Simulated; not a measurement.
# CoFe, revPBE: a self-consistent calculation at fixed positions

Program: an electronic-structure code (development build), plane waves with its own PAW datasets. The cell is a known structure type with other elements put in, at an estimated volume, with no exact symmetry. It was generated, and needn't be a real material.

## Input

Lengths are in Å, energies in eV and positions fractional. Keys for the starting density, mixing and convergence are left out.

```yaml
crystal:
  lattice:
    - [2.54735597, 0.03120519, -0.05098347]
    - [0.06188353, 2.49277223, -0.04458783]
    - [0.05858062, 0.0041656, 3.54087162]
  atoms:
    - { symbol: Co, position: [0.001335336, 0.02817278, 0.001880326], spin: 2.27, spin_axis: [0.18126, 0.88401, -0.4309] }
    - { symbol: Fe, position: [0.514528845, 0.492249971, 0.511178926], spin: 3.03, spin_axis: [-0.97673, 0.21289, 0.02588] }
kpoints:
  mp_grid: { grid: [7, 7, 5], shift: [0.0, 0.5, 0.5] }
magnetization:
  noncollinear: true
  spin_orbit: false
scf:
  occupations: { method: fermi_dirac, width: 0.0443 }
hamiltonian:
  pseudopotentials: { kind: paw }
  xc: revpbe
basis:
  ecutwfc: 420
```

## Result

The moments were held by a constraint that the input above leaves out: spin_locking {"lock_directions": true}.

- Free energy: -9613.2212 eV per cell, -4806.6106 eV per atom (its zero depends on the PAW datasets)
- Energy extrapolated to zero smearing: -9613.2093 eV per cell
- Valence electrons: 33
- k-points at the start of the run: 123
- Spin: spinor wavefunctions
- Total spin moment of the cell: about (-2.2, 0.5, 0.1) μB

Electrons near each atom are the smooth valence density's integral over a sphere (radii in Å: Co 1.39, Fe 1.40). The spheres may overlap, only waves up to 11 Å⁻¹ are summed, and the values aren't ionic charges. The spin moments are the program's own, under a smooth weight round each atom that overlaps its neighbours', so an atom can show some of a neighbour's spin and they needn't add up to the total.

| Atom | Electrons | Spin moment (x, y, z), μB |
|---|---|---|
| Co 1 | 17.05 | -0.03, 0.01, 0.00 |
| Fe 2 | 16.01 | -2.16, 0.47, 0.06 |

Long-wave Fourier components of the smooth valence density, as its integral over the cell times exp(-iG·r), in electrons:

| h k l | d, Å | Re | Im |
|---|---|---|---|
| 0 0 1 | 3.541 | 1.19 | 0.72 |
| 1 0 0 | 2.546 | 1.25 | 0.84 |
| 0 1 0 | 2.492 | 1.03 | -2.49 |
| 1 0 -1 | 2.070 | 18.4 | -0.15 |
| 1 0 1 | 2.064 | 18.3 | -1.58 |
| 0 1 -1 | 2.054 | 18.1 | -0.58 |
| 0 1 1 | 2.022 | 17.9 | -1.98 |
| 1 1 0 | 1.815 | 16.1 | -1.93 |
| 0 0 2 | 1.770 | 15.8 | -1.23 |
| 1 -1 0 | 1.749 | 15.4 | 0.41 |
| 1 1 -1 | 1.624 | 1.05 | -1.52 |
| 1 1 1 | 1.606 | 1.05 | -0.77 |
| 1 -1 1 | 1.574 | 1.21 | 2.49 |
| 1 -1 -1 | 1.562 | 1.05 | 1.77 |
